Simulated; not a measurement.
# Ir2Ga4, ωPBEh: a self-consistent calculation at fixed positions

Program: an electronic-structure code (development build), plane waves with its own PAW datasets. The cell is a known structure type with other elements put in, then strained and with its atoms displaced. It was generated, and needn't be a real material.

## Input

Lengths are in Å, energies in eV and positions fractional. Keys for the starting density, mixing and convergence are left out.

```yaml
crystal:
  lattice:
    - [-0.063692, 4.638877, -0.19088]
    - [0.035255, -2.495559, 4.547148]
    - [3.867034, 2.264064, -0.092228]
  atoms:
    - { symbol: Ir, position: [0.91667, 0.971933, 0.019014] }
    - { symbol: Ir, position: [0.242605, 0.515084, 0.537919] }
    - { symbol: Ga, position: [0.718912, 0.082531, 0.612611] }
    - { symbol: Ga, position: [0.365555, 0.999747, 0.343718] }
    - { symbol: Ga, position: [0.607912, 0.45839, 0.841766] }
    - { symbol: Ga, position: [0.912627, 0.47494, 0.194022] }
kpoints:
  mp_grid: { grid: [3, 3, 3], shift: [0, 0, 0] }
magnetization:
  spin_polarized: false
scf:
  occupations: { method: gaussian, width: 0.0127 }
hamiltonian:
  pseudopotentials: { kind: paw }
  xc: wpbeh
basis:
  ecutwfc: 420
```

## Result

The hybrid ran on the mesh above. Its free energy and density were then corrected to a 5×4×5 mesh, by adding the change that a PBE run showed between the two meshes.

- Free energy: -38984.3293 eV per cell, -6497.3882 eV per atom (its zero depends on the PAW datasets)
- Valence electrons: 86
- k-points at the start of the run: 14
- Spin: not polarised

Electrons near each atom are the smooth valence density's integral over a sphere (radii in Å: Ir 1.40, Ga 1.40). The spheres may overlap, only waves up to 11 Å⁻¹ are summed, and the values aren't ionic charges.

| Atom | Electrons |
|---|---|
| Ir 1 | 16.35 |
| Ir 2 | 16.39 |
| Ga 3 | 13.12 |
| Ga 4 | 12.73 |
| Ga 5 | 12.80 |
| Ga 6 | 12.63 |

Long-wave Fourier components of the smooth valence density, as its integral over the cell times exp(-iG·r), in electrons:

| h k l | d, Å | Re | Im |
|---|---|---|---|
| 0 1 0 | 4.441 | -1.05 | -6.22 |
| 0 0 1 | 3.898 | -4.12 | -1.44 |
| 1 -1 0 | 3.769 | -7.16 | 4.14 |
| 1 -1 1 | 3.689 | 11.2 | -1.51 |
| 1 0 0 | 3.575 | 2.84 | 7.96 |
| 1 0 1 | 3.507 | 3.72 | 7.52 |
| 0 1 -1 | 2.929 | -3.12 | 7.33 |
| 0 1 1 | 2.929 | 3.89 | -2.37 |
| 1 -2 0 | 2.470 | 1.71 | -0.32 |
| 1 -2 1 | 2.447 | 6.58 | 4.17 |
| 2 -1 1 | 2.313 | -1.29 | 9.94 |
| 1 1 0 | 2.309 | 4.34 | 5.36 |
| 1 1 1 | 2.291 | -4.77 | 8.49 |
| 1 -1 -1 | 2.242 | 21.3 | -20.0 |

This state isn't known to be the ground state.
